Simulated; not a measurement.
# Si4Ta4Rh4, PBEsol: a self-consistent calculation at fixed positions

Program: an electronic-structure code (development build), plane waves with its own PAW datasets. The cell is a slab in vacuum. It was generated, and needn't be a real material.

## Input

Lengths are in Å, energies in eV and positions fractional. Keys for the starting density, mixing and convergence are left out.

```yaml
crystal:
  lattice:
    - [6.328175, 0.0, 0.0]
    - [0.073506, 3.62493, 0.0]
    - [0.0, 0.0, 23.65739254]
  atoms:
    - { symbol: Si, position: [0.741401, 0.320582, 0.45884237] }
    - { symbol: Si, position: [0.714921, 0.774838, 0.61303208] }
    - { symbol: Si, position: [0.239384, 0.183848, 0.53647386] }
    - { symbol: Si, position: [0.205575, 0.584986, 0.38230853] }
    - { symbol: Ta, position: [0.03862, 0.249467, 0.64070428] }
    - { symbol: Ta, position: [0.492524, 0.731581, 0.47611556] }
    - { symbol: Ta, position: [0.524465, 0.210409, 0.35929573] }
    - { symbol: Ta, position: [0.967417, 0.717265, 0.5244444] }
    - { symbol: Rh, position: [0.176876, 0.21808, 0.44333405] }
    - { symbol: Rh, position: [0.342637, 0.710923, 0.61018142] }
    - { symbol: Rh, position: [0.64101, 0.230758, 0.55613246] }
    - { symbol: Rh, position: [0.890162, 0.774833, 0.40683059] }
kpoints:
  mp_grid: { grid: [3, 5, 1], shift: [0.0, 0.0, 0.0] }
magnetization:
  spin_polarized: false
scf:
  occupations: { method: fermi_dirac }
  lower_state_search: "off"
hamiltonian:
  pseudopotentials: { kind: paw }
  xc: pbesol
efield:
  axis: 3
  dipole_correction: true
basis:
  ecutwfc: 420
```

## Result

- Free energy: -67062.6810 eV per cell, -5588.5567 eV per atom (its zero depends on the PAW datasets)
- Energy extrapolated to zero smearing: -67062.5110 eV per cell
- Valence electrons: 136
- k-points at the start of the run: 8
- Spin: not polarised

Electrons near each atom are the smooth valence density's integral over a sphere (radii in Å: Si 1.40, Ta 1.40, Rh 1.40). The spheres may overlap, only waves up to 11 Å⁻¹ are summed, and the values aren't ionic charges.

| Atom | Electrons |
|---|---|
| Si 1 | 4.42 |
| Si 2 | 3.89 |
| Si 3 | 4.07 |
| Si 4 | 4.56 |
| Ta 5 | 10.88 |
| Ta 6 | 11.42 |
| Ta 7 | 10.89 |
| Ta 8 | 11.32 |
| Rh 9 | 16.97 |
| Rh 10 | 16.30 |
| Rh 11 | 16.76 |
| Rh 12 | 16.63 |

Long-wave Fourier components of the smooth valence density, as its integral over the cell times exp(-iG·r), in electrons:

| h k l | d, Å | Re | Im |
|---|---|---|---|
| 0 0 1 | 23.657 | -114 | 1.24 |
| 0 0 2 | 11.829 | 60.6 | -0.78 |
| 0 0 3 | 7.886 | -6.42 | -1.77 |
| 1 0 0 | 6.327 | 0.26 | -4.09 |
| 1 0 1 | 6.112 | 4.61 | 3.30 |
| 1 0 -1 | 6.112 | -5.46 | 1.21 |
| 0 0 4 | 5.914 | -24.4 | 5.10 |
| 1 0 2 | 5.579 | -4.52 | 5.85 |
| 1 0 -2 | 5.579 | 5.77 | -1.99 |
| 1 0 3 | 4.935 | -1.64 | -19.3 |
| 1 0 -3 | 4.935 | 1.14 | 8.24 |
| 0 0 5 | 4.731 | 27.0 | -7.04 |
| 1 0 4 | 4.321 | 11.0 | 26.7 |
| 1 0 -4 | 4.321 | -13.0 | -14.4 |

This state isn't known to be the ground state.
